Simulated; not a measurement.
# K2P2Mn2, r2SCAN: a self-consistent calculation at fixed positions

Program: an electronic-structure code (development build), plane waves with its own PAW datasets. The cell is strained, with displaced atoms. It was generated, and needn't be a real material.

## Input

Lengths are in Å, energies in eV and positions fractional. Keys for the starting density, mixing and convergence are left out.

```yaml
crystal:
  lattice:
    - [4.30778, 0.011476, 0.057043]
    - [0.011476, 4.180573, -0.045081]
    - [0.102597, -0.081082, 7.584487]
  atoms:
    - { symbol: K, position: [0.98277, 0.493335, 0.639136] }
    - { symbol: K, position: [0.481235, 0.004765, 0.33158] }
    - { symbol: P, position: [0.032466, 0.514658, 0.170756] }
    - { symbol: P, position: [0.505204, 0.992829, 0.820026] }
    - { symbol: Mn, position: [0.989354, 0.003303, 0.01416] }
    - { symbol: Mn, position: [0.516761, 0.484258, 0.99593] }
kpoints:
  mp_grid: { grid: [4, 4, 3], shift: [0.5, 0.5, 0.5] }
magnetization:
  spin_polarized: false
scf:
  occupations: { method: fermi_dirac }
  lower_state_search: "off"
hamiltonian:
  pseudopotentials: { kind: paw }
  xc: r2scan
basis:
  ecutwfc: 500
```

## Result

- Free energy: -12410.7753 eV per cell, -2068.4625 eV per atom (its zero depends on the PAW datasets)
- Energy extrapolated to zero smearing: -12410.6457 eV per cell
- Valence electrons: 58
- k-points at the start of the run: 24
- Spin: not polarised

Electrons near each atom are the smooth valence density's integral over a sphere (radii in Å: K 1.40, P 1.39, Mn 1.40). The spheres may overlap, only waves up to 11 Å⁻¹ are summed, and the values aren't ionic charges.

| Atom | Electrons |
|---|---|
| K 1 | 7.86 |
| K 2 | 7.90 |
| P 3 | 4.60 |
| P 4 | 4.47 |
| Mn 5 | 14.37 |
| Mn 6 | 14.37 |

Long-wave Fourier components of the smooth valence density, as the integral over the cell of the density times exp(-iG·r), in electrons:

| h k l | d, Å | Re | Im |
|---|---|---|---|
| 0 0 1 | 7.581 | 23.1 | -1.60 |
| 1 0 0 | 4.307 | -0.02 | 1.55 |
| 0 1 0 | 4.180 | 0.07 | -1.50 |
| 0 0 2 | 3.791 | 15.6 | -2.46 |
| 1 0 1 | 3.788 | -2.44 | 5.36 |
| 1 0 -1 | 3.702 | 0.84 | -1.92 |
| 0 1 -1 | 3.694 | 0.62 | 5.35 |
| 0 1 1 | 3.627 | 0.90 | -7.34 |
| 1 1 0 | 3.008 | 7.20 | -0.23 |
| 1 -1 0 | 2.991 | 6.90 | -1.91 |
| 1 0 2 | 2.884 | 2.45 | -11.6 |
| 0 1 -2 | 2.838 | -1.87 | -10.1 |
| 1 -1 1 | 2.815 | 23.6 | -0.69 |
| 1 0 -2 | 2.808 | 0.88 | 15.3 |

This state isn't known to be the ground state. Spin polarisation was switched off, and a magnetic state may lie much lower.
